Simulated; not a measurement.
# Li2Be2B2O6, PBE: a self-consistent calculation at fixed positions

Program: an electronic-structure code (development build), plane waves with its own PAW datasets. The cell matches entry 4337785 of the Crystallography Open Database, at 1.020 times its volume per atom.

## Input

Lengths are in Å, energies in eV and positions fractional. Keys for the starting density, mixing and convergence are left out.

```yaml
crystal:
  lattice:
    - [4.656812, 0.0, 0.0]
    - [2.285512, 4.126563, 0.0]
    - [1.832495, 1.501676, 5.439712]
  atoms:
    - { symbol: Li, position: [0.7419, 0.1288, 0.1632] }
    - { symbol: Li, position: [0.2581, 0.8712, 0.8368] }
    - { symbol: Be, position: [0.3572, 0.7275, 0.3424] }
    - { symbol: Be, position: [0.6428, 0.2725, 0.6576] }
    - { symbol: B, position: [0.0705, 0.403, 0.2692] }
    - { symbol: B, position: [0.9295, 0.597, 0.7308] }
    - { symbol: O, position: [0.1246, 0.688, 0.20826] }
    - { symbol: O, position: [0.8754, 0.312, 0.79174] }
    - { symbol: O, position: [0.3294, 0.0983, 0.2598] }
    - { symbol: O, position: [0.6706, 0.9017, 0.7402] }
    - { symbol: O, position: [0.2565, 0.5768, 0.66029] }
    - { symbol: O, position: [0.7435, 0.4232, 0.33971] }
kpoints:
  mp_grid: { grid: [5, 5, 4], shift: [0.0, 0.5, 0.5] }
magnetization:
  spin_polarized: false
scf:
  occupations: { method: fermi_dirac }
  lower_state_search: "off"
hamiltonian:
  pseudopotentials: { kind: paw }
  xc: pbe
basis:
  ecutwfc: 420
```

## Result

- Free energy: -4326.5685 eV per cell, -360.5474 eV per atom (its zero depends on the PAW datasets)
- Energy extrapolated to zero smearing: -4326.5685 eV per cell
- Valence electrons: 52
- k-points at the start of the run: 50
- Spin: not polarised

Electrons near each atom are the smooth valence density's integral over a sphere (radii in Å: Li 1.40, Be 1.31, B 1.15, O 0.95). The spheres may overlap, only waves up to 11 Å⁻¹ are summed, and the values aren't ionic charges.

| Atom | Electrons |
|---|---|
| Li 1 | 3.57 |
| Li 2 | 3.57 |
| Be 3 | 4.23 |
| Be 4 | 4.23 |
| B 5 | 5.21 |
| B 6 | 5.21 |
| O 7 | 5.94 |
| O 8 | 5.94 |
| O 9 | 5.96 |
| O 10 | 5.96 |
| O 11 | 5.95 |
| O 12 | 5.95 |

Long-wave Fourier components of the smooth valence density, as its integral over the cell times exp(-iG·r), in electrons:

| h k l | d, Å | Re | Im |
|---|---|---|---|
| 0 0 1 | 5.440 | -3.13 | 0.00 |
| 1 0 0 | 4.022 | 3.61 | 0.00 |
| 0 1 0 | 3.978 | -4.52 | 0.00 |
| 1 1 1 | 3.854 | -1.40 | 0.00 |
| 0 1 1 | 3.716 | 1.36 | 0.00 |
| 1 1 0 | 3.710 | 1.02 | 0.00 |
| 1 0 1 | 3.512 | -3.39 | 0.00 |
| 1 0 -1 | 3.013 | 7.08 | 0.00 |
| 0 1 -1 | 2.868 | 7.91 | 0.00 |
| 1 1 2 | 2.778 | 17.6 | 0.00 |
| 0 0 2 | 2.720 | -23.4 | 0.00 |
| 1 1 -1 | 2.621 | 0.89 | 0.00 |
| 0 1 2 | 2.589 | 4.75 | 0.00 |
| 1 0 2 | 2.440 | -7.56 | 0.00 |

This state isn't known to be the ground state.
